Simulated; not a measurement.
# Cl2Gd2C, a composed functional: a self-consistent calculation at fixed positions

Program: an electronic-structure code (development build), plane waves with its own PAW datasets. The cell matches entry 8103850 of the Crystallography Open Database, at 1.000 times its volume per atom.

## Input

Lengths are in Å, energies in eV and positions fractional. Keys for the starting density, mixing and convergence are left out.

```yaml
crystal:
  lattice:
    - [1.881394, 3.258667, 0.0]
    - [-1.881394, 3.258667, 0.0]
    - [0.0, 0.0, 9.458014]
  atoms:
    - { symbol: Cl, position: [0.3333, 0.3334, 0.8343] }
    - { symbol: Cl, position: [0.6667, 0.6666, 0.1657] }
    - { symbol: Gd, position: [0.3333, 0.3334, 0.35475] }
    - { symbol: Gd, position: [0.6667, 0.6666, 0.64525] }
    - { symbol: C, position: [0.0, 0.0, 0.5] }
kpoints:
  mp_grid: { grid: [6, 6, 2], shift: [0.0, 0.0, 0.0] }
magnetization:
  spin_polarized: false
scf:
  occupations: { method: gaussian, width: 0.0989 }
  lower_state_search: "off"
hamiltonian:
  pseudopotentials: { kind: paw }
  xc:
    exchange: { pbe: { weight: 1.0, kappa: 1.015, mu: 0.2762 } }
    correlation: pbe
basis:
  ecutwfc: 420
```

## Result

- Free energy: -21242.1228 eV per cell, -4248.4246 eV per atom (its zero depends on the PAW datasets)
- Energy extrapolated to zero smearing: -21242.0618 eV per cell
- Valence electrons: 54
- k-points at the start of the run: 26
- Spin: not polarised

Electrons near each atom are the smooth valence density's integral over a sphere (radii in Å: Cl 1.28, Gd 1.40, C 1.06). The spheres may overlap, only waves up to 11 Å⁻¹ are summed, and the values aren't ionic charges.

| Atom | Electrons |
|---|---|
| Cl 1 | 6.26 |
| Cl 2 | 6.26 |
| Gd 3 | 15.85 |
| Gd 4 | 15.85 |
| C 5 | 3.62 |

Long-wave Fourier components of the smooth valence density, as its integral over the cell times exp(-iG·r), in electrons:

| h k l | d, Å | Re | Im |
|---|---|---|---|
| 0 0 1 | 9.458 | -17.7 | 0.00 |
| 0 0 2 | 4.729 | -8.66 | 0.00 |
| 0 1 0 | 3.259 | -12.5 | 0.00 |
| 1 1 0 | 3.259 | -12.5 | 0.00 |
| 1 0 0 | 3.259 | -12.5 | 0.00 |
| 0 0 3 | 3.153 | 9.94 | 0.00 |
| 0 1 1 | 3.081 | -7.01 | 0.00 |
| 0 1 -1 | 3.081 | 11.4 | 0.00 |
| 1 0 1 | 3.081 | -7.02 | 0.00 |
| 1 0 -1 | 3.081 | 11.4 | 0.00 |
| 1 1 1 | 3.081 | 11.4 | 0.00 |
| 1 1 -1 | 3.081 | -7.02 | 0.00 |
| 0 1 2 | 2.683 | 26.5 | 0.00 |
| 0 1 -2 | 2.683 | -14.4 | 0.00 |

A later search on this cell and these settings reached a state 18 meV per atom lower, so the state above isn't the ground state.
